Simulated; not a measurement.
# Bi4Ag6, a composed functional: a self-consistent calculation at fixed positions

Program: an electronic-structure code (development build), plane waves with its own PAW datasets. The cell is a known structure type with other elements put in, then strained and with its atoms displaced. It was generated, and needn't be a real material.

## Input

Lengths are in Å, energies in eV and positions fractional. Keys for the starting density, mixing and convergence are left out.

```yaml
crystal:
  lattice:
    - [4.16547, 4.365722, -0.057046]
    - [4.25814, -4.456213, -0.086255]
    - [2.363893, -0.051605, -8.325591]
  atoms:
    - { symbol: Bi, position: [0.862863, 0.36672, 0.824807] }
    - { symbol: Bi, position: [0.694608, 0.124554, 0.68563] }
    - { symbol: Bi, position: [0.110498, 0.641907, 0.145116] }
    - { symbol: Bi, position: [0.302736, 0.883265, 0.326492] }
    - { symbol: Ag, position: [0.780699, 0.664522, 0.529891] }
    - { symbol: Ag, position: [0.300717, 0.223967, 0.993361] }
    - { symbol: Ag, position: [0.188494, 0.349121, 0.541547] }
    - { symbol: Ag, position: [0.686731, 0.77425, 0.016759] }
    - { symbol: Ag, position: [0.214022, 0.834089, 0.744738] }
    - { symbol: Ag, position: [0.874024, 0.148413, 0.253587] }
kpoints:
  mp_grid: { grid: [3, 3, 2], shift: [0.5, 0.5, 0.0] }
magnetization:
  spin_polarized: false
scf:
  occupations: { method: fermi_dirac }
  lower_state_search: "off"
hamiltonian:
  pseudopotentials: { kind: paw }
  xc: { exchange: b88, correlation: none }
basis:
  ecutwfc: 420
```

## Result

- Free energy: -94444.8526 eV per cell, -9444.4853 eV per atom (its zero depends on the PAW datasets)
- Energy extrapolated to zero smearing: -94444.7743 eV per cell
- Valence electrons: 174
- k-points at the start of the run: 10
- Spin: not polarised

Electrons near each atom are the smooth valence density's integral over a sphere (radii in Å: Bi 1.40, Ag 1.40). The spheres may overlap, only waves up to 11 Å⁻¹ are summed, and the values aren't ionic charges.

| Atom | Electrons |
|---|---|
| Bi 1 | 13.04 |
| Bi 2 | 13.01 |
| Bi 3 | 12.82 |
| Bi 4 | 12.80 |
| Ag 5 | 17.85 |
| Ag 6 | 17.85 |
| Ag 7 | 17.88 |
| Ag 8 | 17.85 |
| Ag 9 | 17.83 |
| Ag 10 | 17.84 |

Long-wave Fourier components of the smooth valence density, as its integral over the cell times exp(-iG·r), in electrons:

| h k l | d, Å | Re | Im |
|---|---|---|---|
| 0 0 1 | 8.284 | 2.66 | 8.60 |
| 0 1 0 | 6.007 | 7.34 | 1.86 |
| 1 0 0 | 5.897 | 22.7 | -2.59 |
| 0 1 1 | 5.467 | 12.4 | -6.94 |
| 1 0 1 | 5.358 | -11.8 | -7.05 |
| 0 1 -1 | 4.423 | 2.45 | 6.58 |
| 1 -1 0 | 4.410 | -7.41 | 5.39 |
| 1 0 -1 | 4.393 | -6.48 | 4.36 |
| 0 0 2 | 4.142 | 5.01 | -16.0 |
| 1 1 1 | 4.125 | -2.89 | -1.76 |
| 1 1 0 | 4.032 | -19.0 | -9.49 |
| 1 -1 -1 | 3.903 | -10.1 | 4.61 |
| 1 -1 1 | 3.883 | 19.5 | -9.18 |
| 0 1 2 | 3.825 | -22.2 | 11.9 |

This state isn't known to be the ground state.
